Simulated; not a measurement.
# C2N2Br2H10, LDA: a self-consistent calculation at fixed positions

Program: an electronic-structure code (development build), plane waves with its own PAW datasets. The cell is strained, with displaced atoms. It was generated, and needn't be a real material.

## Input

Lengths are in Å, energies in eV and positions fractional. Keys for the starting density, mixing and convergence are left out.

```yaml
crystal:
  lattice:
    - [0.000372, 4.961727, -0.098896]
    - [7.835005, -2.480272, 0.104188]
    - [0.944029, 0.098161, -4.713858]
  atoms:
    - { symbol: C, position: [0.497866, 0.943957, 0.658464] }
    - { symbol: C, position: [0.53751, 0.05217, 0.377903] }
    - { symbol: "N", position: [0.388936, 0.753607, 0.621121] }
    - { symbol: "N", position: [0.621022, 0.257507, 0.351434] }
    - { symbol: Br, position: [0.15381, 0.300823, 0.814288] }
    - { symbol: Br, position: [0.830974, 0.691225, 0.160997] }
    - { symbol: H, position: [0.619084, 0.964474, 0.735592] }
    - { symbol: H, position: [0.689722, 0.034315, 0.258118] }
    - { symbol: H, position: [0.378043, 0.031716, 0.267027] }
    - { symbol: H, position: [0.295414, 0.968722, 0.75389] }
    - { symbol: H, position: [0.348119, 0.672705, 0.835372] }
    - { symbol: H, position: [0.649362, 0.324435, 0.14922] }
    - { symbol: H, position: [0.520467, 0.705426, 0.538579] }
    - { symbol: H, position: [0.823196, 0.293089, 0.469534] }
    - { symbol: H, position: [0.50999, 0.307942, 0.458541] }
    - { symbol: H, position: [0.165796, 0.71539, 0.523618] }
kpoints:
  mp_grid: { grid: [4, 3, 4], shift: [0.0, 0.5, 0.5] }
magnetization:
  spin_polarized: false
scf:
  occupations: { method: fermi_dirac }
  lower_state_search: "off"
hamiltonian:
  pseudopotentials: { kind: paw }
  xc: lda
basis:
  ecutwfc: 420
```

## Result

- Free energy: -6775.5394 eV per cell, -423.4712 eV per atom (its zero depends on the PAW datasets)
- Energy extrapolated to zero smearing: -6775.5394 eV per cell
- Valence electrons: 42
- k-points at the start of the run: 24
- Spin: not polarised

Electrons near each atom are the smooth valence density's integral over a sphere (radii in Å: C 1.06, N 1.02, Br 1.40, H 0.66). The spheres may overlap, only waves up to 11 Å⁻¹ are summed, and the values aren't ionic charges.

| Atom | Electrons |
|---|---|
| C 1 | 5.02 |
| C 2 | 4.87 |
| N 3 | 5.44 |
| N 4 | 5.49 |
| Br 5 | 6.04 |
| Br 6 | 6.04 |
| H 7 | 1.52 |
| H 8 | 1.00 |
| H 9 | 1.05 |
| H 10 | 0.76 |
| H 11 | 0.78 |
| H 12 | 0.93 |
| H 13 | 1.05 |
| H 14 | 0.71 |
| H 15 | 1.05 |
| H 16 | 0.65 |

Long-wave Fourier components of the smooth valence density, as its integral over the cell times exp(-iG·r), in electrons:

| h k l | d, Å | Re | Im |
|---|---|---|---|
| 0 1 0 | 7.693 | 4.33 | -0.01 |
| 1 -1 0 | 4.730 | -8.77 | 0.77 |
| 0 0 1 | 4.717 | -7.13 | 0.30 |
| 1 0 0 | 4.709 | -10.5 | 1.27 |
| 0 1 1 | 4.412 | -6.90 | 0.86 |
| 0 2 0 | 3.847 | -9.90 | 0.51 |
| 0 1 -1 | 3.720 | -1.74 | -0.57 |
| 1 -2 0 | 3.579 | -5.47 | 0.83 |
| 1 1 0 | 3.551 | -6.18 | -0.45 |
| 1 0 1 | 3.507 | 20.3 | 0.36 |
| 1 -1 -1 | 3.373 | 19.9 | -1.09 |
| 1 -1 1 | 3.308 | -2.03 | -0.82 |
| 0 2 1 | 3.304 | -4.95 | -0.29 |
| 1 0 -1 | 3.183 | -1.52 | -0.03 |

This state isn't known to be the ground state.
